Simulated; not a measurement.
# Au2P2Eu2, r2SCAN +U: a self-consistent calculation at fixed positions

Program: an electronic-structure code (development build), plane waves with its own PAW datasets. The cell is a slab in vacuum. It was generated, and needn't be a real material.

## Input

Lengths are in Å, energies in eV and positions fractional. Keys for the starting density, mixing and convergence are left out.

```yaml
crystal:
  lattice:
    - [4.395229, 0.0, 0.0]
    - [-0.203627, 8.122555, 0.0]
    - [0.0, 0.0, 19.46689583]
  atoms:
    - { symbol: Au, position: [0.738885, 0.745885, 0.56056294] }
    - { symbol: Au, position: [0.754108, 0.244955, 0.4366387] }
    - { symbol: P, position: [0.749314, 0.236042, 0.56336131] }
    - { symbol: P, position: [0.741167, 0.746784, 0.43874768] }
    - { symbol: Eu, position: [0.241778, 0.989838, 0.49541], spin: 7.0 }
    - { symbol: Eu, position: [0.255159, 0.505497, 0.49588195], spin: 7.0 }
kpoints:
  mp_grid: { grid: [4, 3, 1], shift: [0.0, 0.0, 0.0] }
magnetization:
  spin_polarized: true
scf:
  occupations: { method: fermi_dirac, width: 0.0233 }
hamiltonian:
  pseudopotentials: { kind: paw }
  xc: r2scan
  hubbard:
    projectors: all-electron-ortho-atomic
    sites: [{ species: Eu, l: f, u_eff: 6.84 }]
efield:
  axis: 3
  dipole_correction: true
basis:
  ecutwfc: 500
```

## Result

- Free energy: -45405.8433 eV per cell, -7567.6406 eV per atom (its zero depends on the PAW datasets)
- Energy extrapolated to zero smearing: -45405.8410 eV per cell
- Valence electrons: 82
- k-points at the start of the run: 7
- Spin: collinear
- Total spin moment of the cell: about 13.8 μB

Electrons near each atom are the smooth valence density's integral over a sphere (radii in Å: Au 1.40, P 1.39, Eu 1.40). The spheres may overlap, only waves up to 11 Å⁻¹ are summed, and the values aren't ionic charges. The spin moments are the program's own, from other spheres that don't overlap.

| Atom | Electrons | Spin moment, μB |
|---|---|---|
| Au 1 | 17.87 | -0.01 |
| Au 2 | 17.82 | -0.01 |
| P 3 | 4.20 | -0.16 |
| P 4 | 4.38 | -0.08 |
| Eu 5 | 14.81 | 6.94 |
| Eu 6 | 14.80 | 6.93 |

Long-wave Fourier components of the smooth valence density, as the integral over the cell of the density times exp(-iG·r), in electrons:

| h k l | d, Å | Re | Im |
|---|---|---|---|
| 0 0 1 | 19.467 | -77.1 | -1.15 |
| 0 0 2 | 9.733 | 63.9 | 2.10 |
| 0 1 0 | 8.123 | 0.39 | 1.52 |
| 0 1 1 | 7.496 | -10.1 | -1.88 |
| 0 1 -1 | 7.496 | 9.41 | -1.40 |
| 0 0 3 | 6.489 | -45.8 | -2.71 |
| 0 1 2 | 6.236 | 17.9 | 2.38 |
| 0 1 -2 | 6.236 | -17.4 | 1.48 |
| 0 1 3 | 5.070 | -22.3 | -2.84 |
| 0 1 -3 | 5.070 | 22.2 | -1.65 |
| 0 0 4 | 4.867 | 27.0 | 2.95 |
| 1 0 0 | 4.394 | -0.61 | 11.3 |
| 1 0 1 | 4.286 | 0.12 | -8.92 |
| 1 0 -1 | 4.286 | 0.98 | -7.96 |

This state isn't known to be the ground state.
